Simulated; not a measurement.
# Mn3ZnN, a composed functional: a self-consistent calculation at fixed positions

Program: an electronic-structure code (development build), plane waves with its own PAW datasets. The cell is strained, with displaced atoms. It was generated, and needn't be a real material.

## Input

Lengths are in Å, energies in eV and positions fractional. Keys for the starting density, mixing and convergence are left out.

```yaml
crystal:
  lattice:
    - [3.885009, 0.070346, -0.083921]
    - [0.070346, 3.898642, 0.005352]
    - [-0.083921, 0.005352, 3.856699]
  atoms:
    - { symbol: Mn, position: [0.99521, 0.497924, 0.485342] }
    - { symbol: Mn, position: [0.461599, 0.969264, 0.488265] }
    - { symbol: Mn, position: [0.488615, 0.496377, 0.981905] }
    - { symbol: Zn, position: [0.982915, 0.000357, 0.980355] }
    - { symbol: "N", position: [0.513879, 0.498026, 0.507883] }
kpoints:
  mp_grid: { grid: [5, 5, 5], shift: [0.0, 0.5, 0.5] }
magnetization:
  spin_polarized: false
scf:
  occupations: { method: fermi_dirac, width: 0.0177 }
  lower_state_search: "off"
hamiltonian:
  pseudopotentials: { kind: paw }
  xc: { exchange: rpw86, correlation: pbe }
basis:
  ecutwfc: 420
```

## Result

- Free energy: -15505.9277 eV per cell, -3101.1855 eV per atom (its zero depends on the PAW datasets)
- Energy extrapolated to zero smearing: -15505.9229 eV per cell
- Valence electrons: 62
- k-points at the start of the run: 63
- Spin: not polarised

Electrons near each atom are the smooth valence density's integral over a sphere (radii in Å: Mn 1.40, Zn 1.40, N 1.02). The spheres may overlap, only waves up to 11 Å⁻¹ are summed, and the values aren't ionic charges.

| Atom | Electrons |
|---|---|
| Mn 1 | 15.02 |
| Mn 2 | 15.03 |
| Mn 3 | 15.08 |
| Zn 4 | 11.45 |
| N 5 | 5.24 |

Long-wave Fourier components of the smooth valence density, as its integral over the cell times exp(-iG·r), in electrons:

| h k l | d, Å | Re | Im |
|---|---|---|---|
| 0 1 0 | 3.897 | -6.43 | 1.82 |
| 1 0 0 | 3.880 | -5.86 | -1.99 |
| 0 0 1 | 3.854 | -6.22 | 0.76 |
| 1 1 0 | 2.801 | 2.13 | -3.12 |
| 1 0 -1 | 2.796 | 1.16 | 2.47 |
| 0 1 1 | 2.746 | 1.59 | -2.10 |
| 0 1 -1 | 2.735 | 1.27 | -1.87 |
| 1 -1 0 | 2.701 | 1.17 | 0.42 |
| 1 0 1 | 2.677 | 0.75 | 1.40 |
| 1 1 -1 | 2.297 | 29.5 | 2.37 |
| 1 -1 -1 | 2.247 | 29.5 | -1.36 |
| 1 1 1 | 2.236 | 27.9 | 8.80 |
| 1 -1 1 | 2.178 | 28.4 | 5.13 |
| 0 2 0 | 1.948 | 29.5 | 3.32 |

This state isn't known to be the ground state.
